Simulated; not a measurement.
# In4Sr2As4, PBEsol with spin-orbit coupling: a self-consistent calculation at fixed positions

Program: an electronic-structure code (development build), plane waves with its own PAW datasets. The cell is strained, with displaced atoms. It was generated, and needn't be a real material.

## Input

Lengths are in Å, energies in eV and positions fractional. Keys for the starting density, mixing and convergence are left out.

```yaml
crystal:
  lattice:
    - [1.869036, 3.64908, 0.064218]
    - [-2.044028, 3.750111, -0.140535]
    - [0.878232, -0.188989, 17.849779]
  atoms:
    - { symbol: In, position: [0.313492, 0.395932, 0.172091] }
    - { symbol: In, position: [0.701954, 0.655937, 0.674236] }
    - { symbol: In, position: [0.291316, 0.380483, 0.336379] }
    - { symbol: In, position: [0.831457, 0.558611, 0.818742] }
    - { symbol: Sr, position: [0.946587, 0.031477, 0.018365] }
    - { symbol: Sr, position: [0.057362, 0.085544, 0.492389] }
    - { symbol: As, position: [0.270692, 0.362509, 0.592579] }
    - { symbol: As, position: [0.69014, 0.752666, 0.12459] }
    - { symbol: As, position: [0.506398, 0.13428, 0.894503] }
    - { symbol: As, position: [0.594847, 0.77264, 0.390806] }
kpoints:
  mp_grid: { grid: [5, 5, 1], shift: [0.5, 0.5, 0.0] }
magnetization:
  noncollinear: true
  spin_orbit: true
scf:
  occupations: { method: fermi_dirac }
hamiltonian:
  pseudopotentials: { kind: paw_fr }
  xc: pbesol
basis:
  ecutwfc: 420
```

## Result

- Free energy: -48347.6994 eV per cell, -4834.7699 eV per atom (its zero depends on the PAW datasets)
- Energy extrapolated to zero smearing: -48347.6765 eV per cell
- Valence electrons: 132
- k-points at the start of the run: 13
- Spin: spinor wavefunctions, with every site's spin moment under 0.01 μB

Electrons near each atom are the smooth valence density's integral over a sphere (radii in Å: In 1.40, Sr 1.40, As 1.40). The spheres may overlap, only waves up to 11 Å⁻¹ are summed, and the values aren't ionic charges.

| Atom | Electrons |
|---|---|
| In 1 | 11.77 |
| In 2 | 11.58 |
| In 3 | 11.65 |
| In 4 | 11.60 |
| Sr 5 | 8.15 |
| Sr 6 | 8.37 |
| As 7 | 14.33 |
| As 8 | 14.50 |
| As 9 | 14.24 |
| As 10 | 14.46 |

Long-wave Fourier components of the smooth valence density, as the integral over the cell of the density times exp(-iG·r), in electrons:

| h k l | d, Å | Re | Im |
|---|---|---|---|
| 0 0 1 | 17.777 | -2.83 | -3.40 |
| 0 0 2 | 8.889 | 2.38 | -0.69 |
| 0 0 3 | 5.926 | -6.31 | -3.60 |
| 0 0 4 | 4.444 | -44.4 | 0.33 |
| 1 1 0 | 3.696 | -42.9 | 4.97 |
| 1 1 -1 | 3.631 | -5.11 | 12.1 |
| 1 1 1 | 3.606 | 8.79 | 6.93 |
| 0 0 5 | 3.555 | 4.87 | 10.6 |
| 0 1 0 | 3.516 | -13.7 | 0.63 |
| 0 1 -1 | 3.516 | 4.57 | 1.73 |
| 1 1 -2 | 3.433 | 9.68 | -0.35 |
| 1 1 2 | 3.392 | 15.3 | -0.75 |
| 0 1 1 | 3.386 | 15.8 | -1.24 |
| 0 1 -2 | 3.386 | 18.5 | -19.4 |

This state isn't known to be the ground state.
